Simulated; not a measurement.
# S2NiFe, PBE +U: a self-consistent calculation at fixed positions

Program: an electronic-structure code (development build), plane waves with its own PAW datasets. The cell is a known structure type with other elements put in, at an estimated volume. It was generated, and needn't be a real material.

## Input

Lengths are in Å, energies in eV and positions fractional. Keys for the starting density, mixing and convergence are left out.

```yaml
crystal:
  lattice:
    - [1.72635015, 2.99012558, 0.0]
    - [-1.72635015, 2.99012558, 0.0]
    - [0.0, -1.99341403, 6.17625846]
  atoms:
    - { symbol: S, position: [0.735, 0.735, 0.205] }
    - { symbol: S, position: [0.2579, 0.2579, 0.7737] }
    - { symbol: Ni, position: [0.8517, 0.8517, 0.5551], spin: 2.0 }
    - { symbol: Fe, position: [0.0, 0.0, 0.0], spin: 4.0 }
kpoints:
  mp_grid: { grid: [6, 6, 3], shift: [0.0, 0.0, 0.0] }
magnetization:
  spin_polarized: true
scf:
  occupations: { method: fermi_dirac, width: 0.0972 }
hamiltonian:
  pseudopotentials: { kind: paw }
  xc: pbe
  hubbard:
    projectors: all-electron-ortho-atomic
    sites:
      - { species: Fe, l: d, u_eff: 5.06 }
      - { species: Ni, l: d, u_eff: 2.47 }
      - { species: S, l: p, u_eff: 0.0 }
    v: [{ species: [Fe, S], l: [d, p], v: 1.32, r_cut: 2.834 }]
basis:
  ecutwfc: 420
```

## Result

- Free energy: -12122.4676 eV per cell, -3030.6169 eV per atom (its zero depends on the PAW datasets)
- Energy extrapolated to zero smearing: -12122.4492 eV per cell
- Valence electrons: 46
- k-points at the start of the run: 56 (the crystal's symmetry wasn't imposed)
- Spin: collinear
- Total spin moment of the cell: about 2.0 μB

Electrons near each atom are the smooth valence density's integral over a sphere (radii in Å: S 1.32, Ni 1.38, Fe 1.40). The spheres may overlap, only waves up to 11 Å⁻¹ are summed, and the values aren't ionic charges. The spin moments are the program's own, from other spheres that don't overlap.

| Atom | Electrons | Spin moment, μB |
|---|---|---|
| S 1 | 5.53 | -0.06 |
| S 2 | 5.52 | -0.12 |
| Ni 3 | 17.56 | -1.05 |
| Fe 4 | 15.61 | 3.11 |

Long-wave Fourier components of the smooth valence density, as its integral over the cell times exp(-iG·r), in electrons:

| h k l | d, Å | Re | Im |
|---|---|---|---|
| 0 0 1 | 6.176 | 0.96 | 5.74 |
| 0 0 2 | 3.088 | 17.2 | -9.46 |
| 0 1 0 | 2.952 | 18.9 | 10.8 |
| 1 0 0 | 2.952 | 18.9 | 10.8 |
| 1 1 -1 | 2.952 | 18.9 | -10.8 |
| 1 1 0 | 2.846 | 2.45 | 12.4 |
| 0 1 -1 | 2.846 | 2.53 | -12.4 |
| 1 0 -1 | 2.846 | 2.45 | -12.4 |
| 0 1 1 | 2.512 | 3.23 | -6.50 |
| 1 0 1 | 2.512 | 3.32 | -6.50 |
| 1 1 -2 | 2.512 | 3.32 | 6.50 |
| 1 1 1 | 2.327 | 7.87 | -11.8 |
| 0 1 -2 | 2.327 | 8.03 | 11.8 |
| 1 0 -2 | 2.327 | 7.87 | 11.8 |

This state isn't known to be the ground state.
